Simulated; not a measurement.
# Ge2Zn2P4, PBE: a self-consistent calculation at fixed positions

Program: an electronic-structure code (development build), plane waves with its own PAW datasets. The cell is strained, with displaced atoms. It was generated, and needn't be a real material.

## Input

Lengths are in Å, energies in eV and positions fractional. Keys for the starting density, mixing and convergence are left out.

```yaml
crystal:
  lattice:
    - [0.033778, 5.343655, -0.010578]
    - [5.558811, 0.033778, -0.023394]
    - [2.819345, 2.69914, -5.377042]
  atoms:
    - { symbol: Ge, position: [0.49949, 0.516065, 0.007542] }
    - { symbol: Ge, position: [0.262258, 0.776777, 0.472905] }
    - { symbol: Zn, position: [0.031545, 0.01146, 0.004042] }
    - { symbol: Zn, position: [0.765919, 0.249672, 0.510364] }
    - { symbol: P, position: [0.373541, 0.367322, 0.763294] }
    - { symbol: P, position: [0.602082, 0.124521, 0.248063] }
    - { symbol: P, position: [0.878913, 0.871544, 0.73884] }
    - { symbol: P, position: [0.147959, 0.625086, 0.243629] }
kpoints:
  mp_grid: { grid: [4, 4, 4], shift: [0.5, 0.0, 0.5] }
magnetization:
  spin_polarized: false
scf:
  occupations: { method: gaussian, width: 0.0231 }
  lower_state_search: "off"
hamiltonian:
  pseudopotentials: { kind: paw }
  xc: pbe
basis:
  ecutwfc: 420
```

## Result

- Free energy: -18251.6140 eV per cell, -2281.4518 eV per atom (its zero depends on the PAW datasets)
- Energy extrapolated to zero smearing: -18251.6140 eV per cell
- Valence electrons: 72
- k-points at the start of the run: 32
- Spin: not polarised

Electrons near each atom are the smooth valence density's integral over a sphere (radii in Å: Ge 1.40, Zn 1.40, P 1.39). The spheres may overlap, only waves up to 11 Å⁻¹ are summed, and the values aren't ionic charges.

| Atom | Electrons |
|---|---|
| Ge 1 | 13.36 |
| Ge 2 | 13.30 |
| Zn 3 | 11.57 |
| Zn 4 | 11.53 |
| P 5 | 4.65 |
| P 6 | 4.77 |
| P 7 | 4.69 |
| P 8 | 4.84 |

Long-wave Fourier components of the smooth valence density, as its integral over the cell times exp(-iG·r), in electrons:

| h k l | d, Å | Re | Im |
|---|---|---|---|
| 0 0 1 | 5.360 | 0.41 | -2.18 |
| 0 1 1 | 4.952 | -1.15 | -1.08 |
| 0 1 0 | 4.918 | 0.59 | 1.75 |
| 1 0 1 | 4.790 | -5.43 | 0.19 |
| 1 0 0 | 4.775 | -2.22 | -4.33 |
| 1 1 1 | 3.876 | -0.39 | -1.93 |
| 1 -1 0 | 3.829 | -0.02 | -0.30 |
| 1 1 2 | 3.154 | 36.5 | -13.6 |
| 1 1 0 | 3.128 | 36.1 | 1.42 |
| 1 -1 -1 | 3.120 | 36.4 | -8.29 |
| 1 -1 1 | 3.111 | 36.4 | 8.12 |
| 0 1 2 | 3.017 | -3.33 | 1.63 |
| 0 1 -1 | 2.994 | -5.19 | -0.72 |
| 1 0 2 | 2.976 | 3.65 | -2.29 |

This state isn't known to be the ground state.
